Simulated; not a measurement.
# ZrIn2Au4, r2SCAN: a self-consistent calculation at fixed positions

Program: an electronic-structure code (development build), plane waves with its own PAW datasets. The cell is a crystal's, with a point defect. It was generated, and needn't be a real material.

## Input

Lengths are in Å, energies in eV and positions fractional. Keys for the starting density, mixing and convergence are left out.

```yaml
crystal:
  lattice:
    - [-6.646027, 3.122656, 3.355224]
    - [3.1877, -0.197278, 3.281877]
    - [3.248699, 3.232305, -0.258277]
  atoms:
    - { symbol: Zr, position: [0.734888, 0.253295, 0.237347] }
    - { symbol: In, position: [0.989911, 0.97893, 0.991508] }
    - { symbol: In, position: [0.510517, 0.516571, 0.490659] }
    - { symbol: Au, position: [0.122753, 0.377925, 0.374252] }
    - { symbol: Au, position: [0.624736, 0.878205, 0.878891] }
    - { symbol: Au, position: [0.370073, 0.126001, 0.118189] }
    - { symbol: Au, position: [0.877701, 0.629806, 0.635216] }
kpoints:
  mp_grid: { grid: [3, 5, 5], shift: [0.5, 0.5, 0.5] }
magnetization:
  spin_polarized: false
scf:
  occupations: { method: fermi_dirac, width: 0.1116 }
  lower_state_search: "off"
hamiltonian:
  pseudopotentials: { kind: paw }
  xc: r2scan
basis:
  ecutwfc: 500
```

## Result

- Free energy: -68074.0693 eV per cell, -9724.8670 eV per atom (its zero depends on the PAW datasets)
- Energy extrapolated to zero smearing: -68074.0029 eV per cell
- Valence electrons: 114
- k-points at the start of the run: 38
- Spin: not polarised

Electrons near each atom are the smooth valence density's integral over a sphere (radii in Å: Zr 1.40, In 1.40, Au 1.40). The spheres may overlap, only waves up to 11 Å⁻¹ are summed, and the values aren't ionic charges.

| Atom | Electrons |
|---|---|
| Zr 1 | 10.08 |
| In 2 | 11.62 |
| In 3 | 11.60 |
| Au 4 | 17.82 |
| Au 5 | 18.08 |
| Au 6 | 17.87 |
| Au 7 | 18.06 |

Long-wave Fourier components of the smooth valence density, as its integral over the cell times exp(-iG·r), in electrons:

| h k l | d, Å | Re | Im |
|---|---|---|---|
| 1 0 0 | 7.491 | -0.24 | 11.4 |
| 0 1 0 | 4.086 | 0.06 | -5.41 |
| 0 0 1 | 4.037 | 2.02 | -7.03 |
| 1 0 -1 | 3.980 | 10.7 | -1.17 |
| 1 -1 0 | 3.888 | 10.6 | -1.17 |
| 1 -1 -1 | 3.840 | -0.79 | -9.02 |
| 2 0 0 | 3.745 | 10.5 | -1.47 |
| 0 1 1 | 3.590 | 10.1 | 0.83 |
| 1 1 0 | 3.347 | -28.4 | 1.29 |
| 2 -1 -1 | 3.267 | -27.7 | -2.56 |
| 1 0 1 | 3.240 | -27.6 | 2.16 |
| 2 0 -1 | 3.154 | 0.96 | -3.91 |
| 2 -1 0 | 3.042 | 0.48 | -5.91 |
| 1 1 1 | 2.851 | -1.12 | -3.61 |

This state isn't known to be the ground state.
